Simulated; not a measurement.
# Hf4Ni8Sn4, PBE: a self-consistent calculation at fixed positions

Program: an electronic-structure code (development build), plane waves with its own PAW datasets. The cell is strained, with displaced atoms. It was generated, and needn't be a real material.

## Input

Lengths are in Å, energies in eV and positions fractional. Keys for the starting density, mixing and convergence are left out.

```yaml
crystal:
  lattice:
    - [-3.279027, 5.967842, 3.312407]
    - [3.058223, -2.849607, 6.135381]
    - [3.038743, 2.857049, 0.013461]
  atoms:
    - { symbol: Hf, position: [0.269302, 0.371373, 0.856137] }
    - { symbol: Hf, position: [0.24443, 0.857564, 0.389329] }
    - { symbol: Hf, position: [0.727401, 0.129016, 0.615461] }
    - { symbol: Hf, position: [0.754394, 0.609507, 0.169634] }
    - { symbol: Ni, position: [0.132504, 0.185527, 0.399951] }
    - { symbol: Ni, position: [0.163562, 0.711422, 0.91663] }
    - { symbol: Ni, position: [0.668713, 0.928731, 0.146145] }
    - { symbol: Ni, position: [0.628987, 0.434927, 0.701085] }
    - { symbol: Ni, position: [0.363453, 0.556186, 0.333143] }
    - { symbol: Ni, position: [0.359203, 0.040411, 0.80811] }
    - { symbol: Ni, position: [0.875751, 0.336748, 0.98612] }
    - { symbol: Ni, position: [0.920691, 0.801437, 0.572723] }
    - { symbol: Sn, position: [0.960752, 0.018964, 0.041975] }
    - { symbol: Sn, position: [0.957942, 0.507773, 0.513436] }
    - { symbol: Sn, position: [0.514651, 0.73151, 0.764854] }
    - { symbol: Sn, position: [0.482717, 0.266141, 0.262113] }
kpoints:
  mp_grid: { grid: [3, 3, 5], shift: [0.5, 0.5, 0.5] }
magnetization:
  spin_polarized: false
scf:
  occupations: { method: fermi_dirac }
  lower_state_search: "off"
hamiltonian:
  pseudopotentials: { kind: paw }
  xc: pbe
basis:
  ecutwfc: 420
```

## Result

- Free energy: -133701.0281 eV per cell, -8356.3143 eV per atom (its zero depends on the PAW datasets)
- Energy extrapolated to zero smearing: -133700.9072 eV per cell
- Valence electrons: 304
- k-points at the start of the run: 23
- Spin: not polarised

Electrons near each atom are the smooth valence density's integral over a sphere (radii in Å: Hf 1.40, Ni 1.38, Sn 1.40). The spheres may overlap, only waves up to 11 Å⁻¹ are summed, and the values aren't ionic charges.

| Atom | Electrons |
|---|---|
| Hf 1 | 24.34 |
| Hf 2 | 24.47 |
| Hf 3 | 24.28 |
| Hf 4 | 24.52 |
| Ni 5 | 17.94 |
| Ni 6 | 18.07 |
| Ni 7 | 18.26 |
| Ni 8 | 18.43 |
| Ni 9 | 18.16 |
| Ni 10 | 17.94 |
| Ni 11 | 18.32 |
| Ni 12 | 18.24 |
| Sn 13 | 12.82 |
| Sn 14 | 12.97 |
| Sn 15 | 12.70 |
| Sn 16 | 12.77 |

Long-wave Fourier components of the smooth valence density, as the integral over the cell of the density times exp(-iG·r), in electrons:

| h k l | d, Å | Re | Im |
|---|---|---|---|
| 0 1 0 | 7.353 | -6.95 | 3.03 |
| 1 0 0 | 7.312 | -0.12 | 0.15 |
| 1 -1 0 | 5.565 | 0.49 | -10.8 |
| 1 1 0 | 4.874 | 11.6 | 1.72 |
| 0 0 1 | 4.053 | -3.74 | 7.04 |
| 1 0 1 | 3.957 | -0.09 | -0.12 |
| 0 2 0 | 3.677 | -0.57 | 6.46 |
| 0 1 1 | 3.658 | 8.37 | -5.41 |
| 2 0 0 | 3.656 | -55.3 | 9.72 |
| 1 -1 1 | 3.490 | 4.77 | -3.67 |
| 1 1 1 | 3.478 | -33.0 | -1.10 |
| 1 -2 0 | 3.474 | -38.4 | 15.7 |
| 2 -1 0 | 3.461 | -4.32 | -10.9 |
| 0 1 -1 | 3.451 | -31.5 | -2.14 |

This state isn't known to be the ground state. Spin polarisation was switched off, and a magnetic state may lie much lower.
